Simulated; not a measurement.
# Pu2O4, r2SCAN: a self-consistent calculation at fixed positions

Program: an electronic-structure code (development build), plane waves with its own PAW datasets. The cell is a known structure type with other elements put in, at an estimated volume. It was generated, and needn't be a real material.

## Input

Lengths are in Å, energies in eV and positions fractional. Keys for the starting density, mixing and convergence are left out.

```yaml
crystal:
  lattice:
    - [2.73062895, 2.73062895, 0.0]
    - [-2.73062895, 2.73062895, 0.0]
    - [0.0, 0.0, 5.46125791]
  atoms:
    - { symbol: Pu, position: [0.0, 0.0, 0.0], spin: 4.0 }
    - { symbol: Pu, position: [0.5, 0.5, 0.5], spin: 4.0 }
    - { symbol: O, position: [0.5, 0.0, 0.25] }
    - { symbol: O, position: [0.0, 0.5, 0.75] }
    - { symbol: O, position: [0.5, 0.0, 0.75] }
    - { symbol: O, position: [0.0, 0.5, 0.25] }
kpoints:
  mp_grid: { grid: [5, 5, 4], shift: [0.0, 0.0, 0.5] }
magnetization:
  spin_polarized: true
scf:
  occupations: { method: fermi_dirac, width: 0.0135 }
hamiltonian:
  pseudopotentials: { kind: paw }
  xc: r2scan
basis:
  ecutwfc: 500
```

## Result

- Free energy: -32442.2967 eV per cell, -5407.0495 eV per atom (its zero depends on the PAW datasets)
- Energy extrapolated to zero smearing: -32442.2967 eV per cell
- Valence electrons: 56
- k-points at the start of the run: 50 (the crystal's symmetry wasn't imposed)
- Spin: collinear
- Total spin moment of the cell: about 8.0 μB

Electrons near each atom are the smooth valence density's integral over a sphere (radii in Å: Pu 1.40, O 0.95). The spheres may overlap, only waves up to 11 Å⁻¹ are summed, and the values aren't ionic charges. The spin moments are the program's own, from other spheres that don't overlap.

| Atom | Electrons | Spin moment, μB |
|---|---|---|
| Pu 1 | 13.14 | 3.70 |
| Pu 2 | 13.14 | 3.70 |
| O 3 | 5.74 | -0.04 |
| O 4 | 5.74 | -0.04 |
| O 5 | 5.74 | -0.04 |
| O 6 | 5.74 | -0.04 |

Long-wave Fourier components of the smooth valence density, as the integral over the cell of the density times exp(-iG·r), in electrons:

| h k l | d, Å | Re | Im |
|---|---|---|---|
| 0 1 1 | 3.153 | 15.7 | 0.00 |
| 0 1 -1 | 3.153 | 15.7 | 0.00 |
| 1 0 1 | 3.153 | 15.7 | 0.00 |
| 1 0 -1 | 3.153 | 15.7 | 0.00 |
| 0 0 2 | 2.731 | -4.20 | 0.00 |
| 1 1 0 | 2.731 | -4.21 | 0.00 |
| 1 -1 0 | 2.731 | -4.21 | 0.00 |
| 1 1 -1 | 2.442 | -0.02 | 0.00 |
| 1 -1 -1 | 2.442 | 0.02 | 0.00 |
| 1 1 2 | 1.931 | 17.8 | 0.00 |
| 1 1 -2 | 1.931 | 17.8 | 0.00 |
| 1 -1 2 | 1.931 | 17.8 | 0.00 |
| 1 -1 -2 | 1.931 | 17.8 | 0.00 |
| 0 2 0 | 1.931 | 17.8 | 0.00 |

This state isn't known to be the ground state. An open f shell has many self-consistent states, and a run often ends in a higher one.
